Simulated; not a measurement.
# Ge8O16, PBE +U: a self-consistent calculation at fixed positions

Program: an electronic-structure code (development build), plane waves with its own PAW datasets. The cell is a crystal's, with a point defect. It was generated, and needn't be a real material.

## Input

Lengths are in Å, energies in eV and positions fractional. Keys for the starting density, mixing and convergence are left out.

```yaml
crystal:
  lattice:
    - [4.42667081, 4.42667081, 0.0]
    - [-4.42667081, 4.42667081, 0.0]
    - [0.0, 0.0, 5.84320547]
  atoms:
    - { symbol: Ge, position: [0.0, 0.008820204, 0.011250261] }
    - { symbol: Ge, position: [0.0, 0.008820204, 0.488749739] }
    - { symbol: Ge, position: [0.5, 0.5, 0.0] }
    - { symbol: Ge, position: [0.5, 0.5, 0.5] }
    - { symbol: Ge, position: [0.5, 0.0, 0.25] }
    - { symbol: Ge, position: [0.5, 0.0, 0.75] }
    - { symbol: Ge, position: [0.0, 0.5, 0.25] }
    - { symbol: Ge, position: [0.0, 0.486286417, 0.75] }
    - { symbol: O, position: [0.304, 0.0, 0.0] }
    - { symbol: O, position: [0.304, 0.0, 0.5] }
    - { symbol: O, position: [0.804, 0.5, 0.0] }
    - { symbol: O, position: [0.804, 0.5, 0.5] }
    - { symbol: O, position: [0.696, 0.0, 0.0] }
    - { symbol: O, position: [0.696, 0.0, 0.5] }
    - { symbol: O, position: [0.196, 0.5, 0.0] }
    - { symbol: O, position: [0.196, 0.5, 0.5] }
    - { symbol: O, position: [0.5, 0.696, 0.25] }
    - { symbol: O, position: [0.5, 0.696, 0.75] }
    - { symbol: O, position: [0.0, 0.196, 0.25] }
    - { symbol: O, position: [0.0, 0.196, 0.75] }
    - { symbol: O, position: [0.5, 0.304, 0.25] }
    - { symbol: O, position: [0.5, 0.304, 0.75] }
    - { symbol: O, position: [0.0, 0.804, 0.25] }
    - { symbol: O, position: [0.0, 0.804, 0.75], spin: 1.0 }
kpoints:
  mp_grid: { grid: [3, 3, 3], shift: [0.5, 0.5, 0.5] }
magnetization:
  spin_polarized: true
scf:
  occupations: { method: fermi_dirac }
hamiltonian:
  pseudopotentials: { kind: paw }
  xc: pbe
  hubbard:
    projectors: all-electron-ortho-atomic
    sites: [{ species: O, l: p, u_eff: 6.74 }]
basis:
  ecutwfc: 420
total_charge: 1
```

## Result

- Free energy: -43405.1774 eV per cell, -1808.5491 eV per atom (its zero depends on the PAW datasets)
- Energy extrapolated to zero smearing: -43405.1774 eV per cell
- Valence electrons: 207
- k-points at the start of the run: 8
- Spin: collinear

Electrons near each atom are the smooth valence density's integral over a sphere (radii in Å: Ge 1.40, O 0.95). The spheres may overlap, only waves up to 11 Å⁻¹ are summed, and the values aren't ionic charges. The spin moments are the program's own, from other spheres that don't overlap.

| Atom | Electrons | Spin moment, μB |
|---|---|---|
| Ge 1 | 14.18 | 0.00 |
| Ge 2 | 14.18 | 0.00 |
| Ge 3 | 14.13 | 0.00 |
| Ge 4 | 14.13 | 0.00 |
| Ge 5 | 14.12 | 0.00 |
| Ge 6 | 14.13 | 0.00 |
| Ge 7 | 14.12 | 0.00 |
| Ge 8 | 14.18 | 0.00 |
| O 9 | 5.86 | 0.01 |
| O 10 | 5.86 | 0.01 |
| O 11 | 5.86 | 0.01 |
| O 12 | 5.86 | 0.01 |
| O 13 | 5.86 | 0.01 |
| O 14 | 5.86 | 0.01 |
| O 15 | 5.86 | 0.01 |
| O 16 | 5.86 | 0.01 |
| O 17 | 5.86 | 0.00 |
| O 18 | 5.87 | 0.00 |
| O 19 | 5.93 | 0.00 |
| O 20 | 5.89 | 0.00 |
| O 21 | 5.87 | 0.00 |
| O 22 | 5.87 | 0.00 |
| O 23 | 5.87 | 0.00 |
| O 24 | 5.54 | 0.81 |

Long-wave Fourier components of the smooth valence density, as its integral over the cell times exp(-iG·r), in electrons:

| h k l | d, Å | Re | Im |
|---|---|---|---|
| 0 1 0 | 6.260 | -0.12 | -2.60 |
| 1 0 0 | 6.260 | -0.29 | 0.00 |
| 0 0 1 | 5.843 | 0.00 | -1.95 |
| 1 1 0 | 4.427 | -0.08 | -2.41 |
| 1 -1 0 | 4.427 | -0.08 | 2.41 |
| 0 1 1 | 4.272 | 1.19 | -1.62 |
| 0 1 -1 | 4.272 | -1.19 | 1.62 |
| 1 0 1 | 4.272 | 0.00 | -1.82 |
| 1 0 -1 | 4.272 | 0.00 | 1.82 |
| 1 1 1 | 3.529 | 1.06 | -1.51 |
| 1 1 -1 | 3.529 | -1.06 | 1.51 |
| 1 -1 1 | 3.529 | -1.06 | -1.51 |
| 1 -1 -1 | 3.529 | 1.06 | 1.51 |
| 0 2 0 | 3.130 | 84.7 | -0.70 |

This state isn't known to be the ground state.
